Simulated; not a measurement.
# ZnO4C4H4, r2SCAN: a self-consistent calculation at fixed positions

Program: an electronic-structure code (development build), plane waves with its own PAW datasets. The cell is strained, with displaced atoms. It was generated, and needn't be a real material.

## Input

Lengths are in Å, energies in eV and positions fractional. Keys for the starting density, mixing and convergence are left out.

```yaml
crystal:
  lattice:
    - [3.776805, 2.976496, 0.003882]
    - [3.777464, -2.977331, 0.002382]
    - [1.9722, -0.001705, -5.906738]
  atoms:
    - { symbol: Zn, position: [0.990542, 0.991976, 0.996817] }
    - { symbol: O, position: [0.819977, 0.188756, 0.756731] }
    - { symbol: O, position: [0.795979, 0.200852, 0.252737] }
    - { symbol: C, position: [0.389254, 0.433824, 0.573074] }
    - { symbol: C, position: [0.58961, 0.628967, 0.398743] }
    - { symbol: H, position: [0.232164, 0.535238, 0.670439] }
    - { symbol: H, position: [0.485934, 0.77971, 0.32227] }
    - { symbol: H, position: [0.310799, 0.298435, 0.501223] }
    - { symbol: H, position: [0.687993, 0.694503, 0.502079] }
    - { symbol: C, position: [0.551686, 0.199876, 0.758347] }
    - { symbol: C, position: [0.800467, 0.466613, 0.233513] }
    - { symbol: O, position: [0.410656, 0.02367, 0.915802] }
    - { symbol: O, position: [0.996201, 0.590011, 0.083059] }
kpoints:
  mp_grid: { grid: [4, 4, 3], shift: [0.0, 0.0, 0.0] }
magnetization:
  spin_polarized: false
scf:
  occupations: { method: gaussian, width: 0.1939 }
  lower_state_search: "off"
hamiltonian:
  pseudopotentials: { kind: paw }
  xc: r2scan
basis:
  ecutwfc: 500
```

## Result

- Free energy: -6668.5521 eV per cell, -512.9655 eV per atom (its zero depends on the PAW datasets)
- Energy extrapolated to zero smearing: -6668.5521 eV per cell
- Valence electrons: 56
- k-points at the start of the run: 26
- Spin: not polarised

Electrons near each atom are the smooth valence density's integral over a sphere (radii in Å: Zn 1.40, O 0.95, C 1.06, H 0.66). The spheres may overlap, only waves up to 11 Å⁻¹ are summed, and the values aren't ionic charges.

| Atom | Electrons |
|---|---|
| Zn 1 | 12.05 |
| O 2 | 6.02 |
| O 3 | 6.00 |
| C 4 | 4.74 |
| C 5 | 5.02 |
| H 6 | 1.06 |
| H 7 | 1.20 |
| H 8 | 0.92 |
| H 9 | 0.95 |
| C 10 | 5.29 |
| C 11 | 5.53 |
| O 12 | 5.95 |
| O 13 | 5.99 |

Long-wave Fourier components of the smooth valence density, as its integral over the cell times exp(-iG·r), in electrons:

| h k l | d, Å | Re | Im |
|---|---|---|---|
| 0 0 1 | 5.908 | 12.5 | -0.29 |
| 0 1 0 | 4.580 | 6.09 | -8.89 |
| 1 0 0 | 4.580 | 6.21 | 10.3 |
| 0 1 1 | 4.037 | 20.9 | 8.78 |
| 1 0 1 | 4.035 | 21.1 | -6.39 |
| 1 1 1 | 3.611 | -5.15 | 1.96 |
| 1 1 0 | 3.584 | 10.5 | 1.15 |
| 1 0 -1 | 3.311 | 8.66 | 4.67 |
| 0 1 -1 | 3.310 | 8.25 | -6.13 |
| 1 -1 0 | 2.977 | -2.08 | -0.35 |
| 0 0 2 | 2.954 | 2.64 | 1.04 |
| 0 1 2 | 2.749 | 5.17 | 19.2 |
| 1 0 2 | 2.747 | 3.95 | -18.4 |
| 1 1 2 | 2.744 | 3.26 | 2.02 |

This state isn't known to be the ground state.
